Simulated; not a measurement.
# Ag2Tb2Sb4, PBE: a self-consistent calculation at fixed positions

Program: an electronic-structure code (development build), plane waves with its own PAW datasets. The cell is a known structure type with other elements put in, then strained and with its atoms displaced. It was generated, and needn't be a real material.

## Input

Lengths are in Å, energies in eV and positions fractional. Keys for the starting density, mixing and convergence are left out.

```yaml
crystal:
  lattice:
    - [4.361762, 0.059043, -0.024789]
    - [0.059043, 4.322249, -0.002604]
    - [-0.061343, -0.006445, 10.579883]
  atoms:
    - { symbol: Ag, position: [0.754588, 0.253044, 0.997883] }
    - { symbol: Ag, position: [0.260525, 0.757374, 0.989268] }
    - { symbol: Tb, position: [0.27171, 0.240044, 0.75724] }
    - { symbol: Tb, position: [0.742009, 0.752049, 0.218163] }
    - { symbol: Sb, position: [0.234882, 0.268046, 0.315177] }
    - { symbol: Sb, position: [0.756534, 0.750328, 0.670502] }
    - { symbol: Sb, position: [0.771118, 0.252835, 0.485947] }
    - { symbol: Sb, position: [0.269446, 0.764434, 0.489959] }
kpoints:
  mp_grid: { grid: [4, 4, 2], shift: [0.0, 0.0, 0.5] }
magnetization:
  spin_polarized: false
scf:
  occupations: { method: fermi_dirac }
  lower_state_search: "off"
hamiltonian:
  pseudopotentials: { kind: paw }
  xc: pbe
basis:
  ecutwfc: 420
```

## Result

- Free energy: -60995.4998 eV per cell, -7624.4375 eV per atom (its zero depends on the PAW datasets)
- Energy extrapolated to zero smearing: -60994.6286 eV per cell
- Valence electrons: 136
- k-points at the start of the run: 16
- Spin: not polarised

Electrons near each atom are the smooth valence density's integral over a sphere (radii in Å: Ag 1.40, Tb 1.40, Sb 1.40). The spheres may overlap, only waves up to 11 Å⁻¹ are summed, and the values aren't ionic charges.

| Atom | Electrons |
|---|---|
| Ag 1 | 17.95 |
| Ag 2 | 17.95 |
| Tb 3 | 16.84 |
| Tb 4 | 16.85 |
| Sb 5 | 13.32 |
| Sb 6 | 13.28 |
| Sb 7 | 13.29 |
| Sb 8 | 13.28 |

Long-wave Fourier components of the smooth valence density, as its integral over the cell times exp(-iG·r), in electrons:

| h k l | d, Å | Re | Im |
|---|---|---|---|
| 0 0 1 | 10.579 | 0.19 | -0.89 |
| 0 0 2 | 5.290 | 11.8 | 0.28 |
| 1 0 0 | 4.360 | -1.63 | 0.19 |
| 0 1 0 | 4.321 | 1.07 | 0.06 |
| 1 0 -1 | 4.048 | -10.6 | 3.22 |
| 1 0 1 | 4.015 | 7.54 | -0.55 |
| 0 1 -1 | 4.002 | -6.85 | -0.66 |
| 0 1 1 | 3.999 | 7.17 | 3.06 |
| 0 0 3 | 3.526 | 18.7 | -0.65 |
| 1 0 -2 | 3.384 | -21.2 | 1.86 |
| 0 1 -2 | 3.348 | -19.2 | 2.79 |
| 1 0 2 | 3.346 | 23.1 | 2.60 |
| 0 1 2 | 3.345 | 21.0 | 1.48 |
| 1 1 0 | 3.112 | 1.62 | -4.39 |

This state isn't known to be the ground state.
